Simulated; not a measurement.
# Ca2Mg4Sb4, PBE: a self-consistent calculation at fixed positions

Program: an electronic-structure code (development build), plane waves with its own PAW datasets. The cell is strained, with displaced atoms. It was generated, and needn't be a real material.

## Input

Lengths are in Å, energies in eV and positions fractional. Keys for the starting density, mixing and convergence are left out.

```yaml
crystal:
  lattice:
    - [7.025999, 4.092014, 0.012161]
    - [-2.325252, 4.063006, 0.013996]
    - [-0.001492, 0.025427, 7.639938]
  atoms:
    - { symbol: Ca, position: [0.006535, 0.931118, 0.006463] }
    - { symbol: Ca, position: [0.518215, 0.463578, 0.017112] }
    - { symbol: Mg, position: [0.155417, 0.541988, 0.64945] }
    - { symbol: Mg, position: [0.698082, 0.013305, 0.655437] }
    - { symbol: Mg, position: [0.300536, 0.995329, 0.383709] }
    - { symbol: Mg, position: [0.865995, 0.5164, 0.394011] }
    - { symbol: Sb, position: [0.171586, 0.464177, 0.301713] }
    - { symbol: Sb, position: [0.651059, 0.063973, 0.244053] }
    - { symbol: Sb, position: [0.374046, 0.010777, 0.740749] }
    - { symbol: Sb, position: [0.781444, 0.49699, 0.775329] }
kpoints:
  mp_grid: { grid: [3, 4, 3], shift: [0.5, 0.0, 0.0] }
magnetization:
  spin_polarized: false
scf:
  occupations: { method: fermi_dirac }
  lower_state_search: "off"
hamiltonian:
  pseudopotentials: { kind: paw }
  xc: pbe
basis:
  ecutwfc: 420
```

## Result

- Free energy: -37271.3042 eV per cell, -3727.1304 eV per atom (its zero depends on the PAW datasets)
- Energy extrapolated to zero smearing: -37271.2989 eV per cell
- Valence electrons: 120
- k-points at the start of the run: 19
- Spin: not polarised

Electrons near each atom are the smooth valence density's integral over a sphere (radii in Å: Ca 1.40, Mg 1.40, Sb 1.40). The spheres may overlap, only waves up to 11 Å⁻¹ are summed, and the values aren't ionic charges.

| Atom | Electrons |
|---|---|
| Ca 1 | 8.31 |
| Ca 2 | 8.51 |
| Mg 3 | 8.88 |
| Mg 4 | 9.08 |
| Mg 5 | 9.05 |
| Mg 6 | 8.91 |
| Sb 7 | 13.41 |
| Sb 8 | 13.21 |
| Sb 9 | 13.23 |
| Sb 10 | 13.35 |

Long-wave Fourier components of the smooth valence density, as the integral over the cell of the density times exp(-iG·r), in electrons:

| h k l | d, Å | Re | Im |
|---|---|---|---|
| 1 0 0 | 8.130 | -3.08 | 2.68 |
| 0 0 1 | 7.640 | -9.71 | 2.44 |
| 1 0 1 | 5.576 | -11.0 | 3.40 |
| 1 0 -1 | 5.559 | 0.82 | 12.1 |
| 0 1 0 | 4.681 | -0.95 | -4.38 |
| 1 1 0 | 4.070 | -19.4 | 6.58 |
| 2 0 0 | 4.065 | -23.1 | -6.11 |
| 1 -1 0 | 4.044 | -25.9 | -9.64 |
| 0 1 1 | 4.002 | -4.81 | 0.87 |
| 0 1 -1 | 3.981 | 7.57 | -0.28 |
| 0 0 2 | 3.820 | -29.3 | 6.50 |
| 1 1 1 | 3.602 | 37.3 | 0.61 |
| 2 0 1 | 3.593 | 8.02 | -6.55 |
| 2 0 -1 | 3.584 | 37.9 | 2.36 |

This state isn't known to be the ground state.
